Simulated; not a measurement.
# Tl3Ir3Gd3, PBE: a self-consistent calculation at fixed positions

Program: an electronic-structure code (development build), plane waves with its own PAW datasets. The cell is a known structure type with other elements put in, then strained and with its atoms displaced. It was generated, and needn't be a real material.

## Input

Lengths are in Å, energies in eV and positions fractional. Keys for the starting density, mixing and convergence are left out.

```yaml
crystal:
  lattice:
    - [4.031514, 6.739853, -0.029715]
    - [-3.902138, 6.665157, -0.04114]
    - [0.005601, -0.020054, 3.749026]
  atoms:
    - { symbol: Tl, position: [0.248913, 0.732342, 0.959057] }
    - { symbol: Tl, position: [0.735994, 0.004252, 0.002752] }
    - { symbol: Tl, position: [0.995067, 0.238884, 0.001947] }
    - { symbol: Ir, position: [0.013046, 0.968145, 0.483387] }
    - { symbol: Ir, position: [0.318344, 0.340808, 0.994629] }
    - { symbol: Ir, position: [0.647019, 0.680087, 0.951022] }
    - { symbol: Gd, position: [0.578962, 0.417843, 0.555924] }
    - { symbol: Gd, position: [0.419207, 0.992863, 0.515471] }
    - { symbol: Gd, position: [0.976714, 0.608162, 0.451031] }
kpoints:
  mp_grid: { grid: [3, 3, 5], shift: [0.0, 0.0, 0.5] }
magnetization:
  spin_polarized: false
scf:
  occupations: { method: fermi_dirac }
  lower_state_search: "off"
hamiltonian:
  pseudopotentials: { kind: paw }
  xc: pbe
basis:
  ecutwfc: 420
```

## Result

- Free energy: -98116.9313 eV per cell, -10901.8813 eV per atom (its zero depends on the PAW datasets)
- Energy extrapolated to zero smearing: -98115.7036 eV per cell
- Valence electrons: 144
- k-points at the start of the run: 23
- Spin: not polarised

Electrons near each atom are the smooth valence density's integral over a sphere (radii in Å: Tl 1.40, Ir 1.40, Gd 1.40). The spheres may overlap, only waves up to 11 Å⁻¹ are summed, and the values aren't ionic charges.

| Atom | Electrons |
|---|---|
| Tl 1 | 11.58 |
| Tl 2 | 11.49 |
| Tl 3 | 11.42 |
| Ir 4 | 16.09 |
| Ir 5 | 15.86 |
| Ir 6 | 15.96 |
| Gd 7 | 15.94 |
| Gd 8 | 15.93 |
| Gd 9 | 15.90 |

Long-wave Fourier components of the smooth valence density, as its integral over the cell times exp(-iG·r), in electrons:

| h k l | d, Å | Re | Im |
|---|---|---|---|
| 1 0 0 | 6.884 | -2.11 | -0.51 |
| 0 1 0 | 6.770 | 0.75 | 6.52 |
| 1 1 0 | 6.701 | 0.14 | 2.56 |
| 1 -1 0 | 3.966 | 13.7 | -6.65 |
| 2 1 0 | 3.925 | 13.5 | 7.26 |
| 1 2 0 | 3.861 | 8.46 | -6.44 |
| 0 0 1 | 3.749 | 0.82 | 6.47 |
| 2 0 0 | 3.442 | 16.8 | -1.64 |
| 0 2 0 | 3.385 | 10.9 | 2.37 |
| 2 2 0 | 3.351 | 14.4 | 1.66 |
| 1 0 -1 | 3.296 | -4.97 | 9.79 |
| 0 1 -1 | 3.291 | -6.81 | -1.76 |
| 1 0 1 | 3.288 | -7.29 | -12.6 |
| 1 1 -1 | 3.287 | -10.4 | -5.18 |

This state isn't known to be the ground state.
